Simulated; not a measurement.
# V4O8Si2, PBE +U: a self-consistent calculation at fixed positions

Program: an electronic-structure code (development build), plane waves with its own PAW datasets. The cell is a known structure type with other elements put in, then strained and with its atoms displaced. It was generated, and needn't be a real material.

## Input

Lengths are in Å, energies in eV and positions fractional. Keys for the starting density, mixing and convergence are left out.

```yaml
crystal:
  lattice:
    - [-0.014608, 4.136922, 4.002572]
    - [4.057941, -0.007787, 3.995751]
    - [4.060969, 4.133128, -0.010815]
  atoms:
    - { symbol: V, position: [0.506509, 0.506811, 0.492762], spin: 2.0 }
    - { symbol: V, position: [0.993509, 0.512921, 0.499755], spin: 2.0 }
    - { symbol: V, position: [0.501313, 0.481625, 0.018078], spin: 2.0 }
    - { symbol: V, position: [0.502273, 0.991921, 0.50575], spin: -2.0 }
    - { symbol: O, position: [0.263156, 0.266376, 0.266887], spin: 0.0 }
    - { symbol: O, position: [0.276592, 0.727903, 0.749005], spin: 0.0 }
    - { symbol: O, position: [0.276109, 0.245055, 0.718041], spin: 0.0 }
    - { symbol: O, position: [0.7487, 0.276187, 0.728305], spin: 0.0 }
    - { symbol: O, position: [0.721913, 0.265444, 0.257247], spin: 0.0 }
    - { symbol: O, position: [0.748906, 0.75588, 0.736682], spin: 0.0 }
    - { symbol: O, position: [0.255019, 0.727865, 0.268823], spin: 0.0 }
    - { symbol: O, position: [0.734353, 0.747002, 0.284036], spin: 0.0 }
    - { symbol: Si, position: [0.130845, 0.114047, 0.124174], spin: 0.0 }
    - { symbol: Si, position: [0.876264, 0.870298, 0.872583], spin: 0.0 }
kpoints:
  mp_grid: { grid: [4, 4, 4], shift: [0.5, 0.5, 0.0] }
magnetization:
  spin_polarized: true
scf:
  occupations: { method: gaussian, width: 0.0222 }
hamiltonian:
  pseudopotentials: { kind: paw }
  xc: pbe
  hubbard:
    projectors: all-electron-ortho-atomic
    sites: [{ species: V, l: d, u_eff: 1.27 }]
basis:
  ecutwfc: 420
```

## Result

- Free energy: -17460.9126 eV per cell, -1247.2080 eV per atom (its zero depends on the PAW datasets)
- Energy extrapolated to zero smearing: -17460.9123 eV per cell
- Valence electrons: 108
- k-points at the start of the run: 32
- Spin: collinear
- Total spin moment of the cell: about 0.0 μB

Electrons near each atom are the smooth valence density's integral over a sphere (radii in Å: V 1.40, O 0.95, Si 1.40). The spheres may overlap, only waves up to 11 Å⁻¹ are summed, and the values aren't ionic charges. The spin moments are the program's own, from other spheres that don't overlap.

| Atom | Electrons | Spin moment, μB |
|---|---|---|
| V 1 | 13.57 | -1.56 |
| V 2 | 13.43 | 1.64 |
| V 3 | 13.40 | 1.58 |
| V 4 | 13.55 | -1.57 |
| O 5 | 5.86 | -0.02 |
| O 6 | 5.83 | 0.01 |
| O 7 | 5.83 | -0.02 |
| O 8 | 5.83 | 0.00 |
| O 9 | 5.86 | -0.01 |
| O 10 | 5.86 | 0.00 |
| O 11 | 5.88 | -0.01 |
| O 12 | 5.87 | 0.01 |
| Si 13 | 4.02 | -0.03 |
| Si 14 | 4.26 | 0.00 |

Long-wave Fourier components of the smooth valence density, as its integral over the cell times exp(-iG·r), in electrons:

| h k l | d, Å | Re | Im |
|---|---|---|---|
| 1 0 0 | 4.708 | -22.0 | 1.06 |
| 0 0 1 | 4.703 | -23.0 | -1.29 |
| 0 1 0 | 4.697 | -21.1 | 0.73 |
| 1 1 1 | 4.686 | 21.1 | -0.42 |
| 1 0 1 | 4.139 | 0.10 | 0.27 |
| 1 1 0 | 4.005 | -0.01 | 1.44 |
| 1 -1 0 | 2.905 | 2.05 | -1.66 |
| 1 1 2 | 2.897 | -2.34 | -1.51 |
| 0 1 -1 | 2.879 | 2.23 | -4.17 |
| 2 1 1 | 2.877 | -2.07 | -0.99 |
| 1 0 -1 | 2.860 | 2.21 | -2.17 |
| 1 2 1 | 2.847 | -1.84 | -2.43 |
| 2 0 1 | 2.486 | -15.3 | -0.87 |
| 1 -1 1 | 2.486 | 13.8 | -1.80 |

This state isn't known to be the ground state.
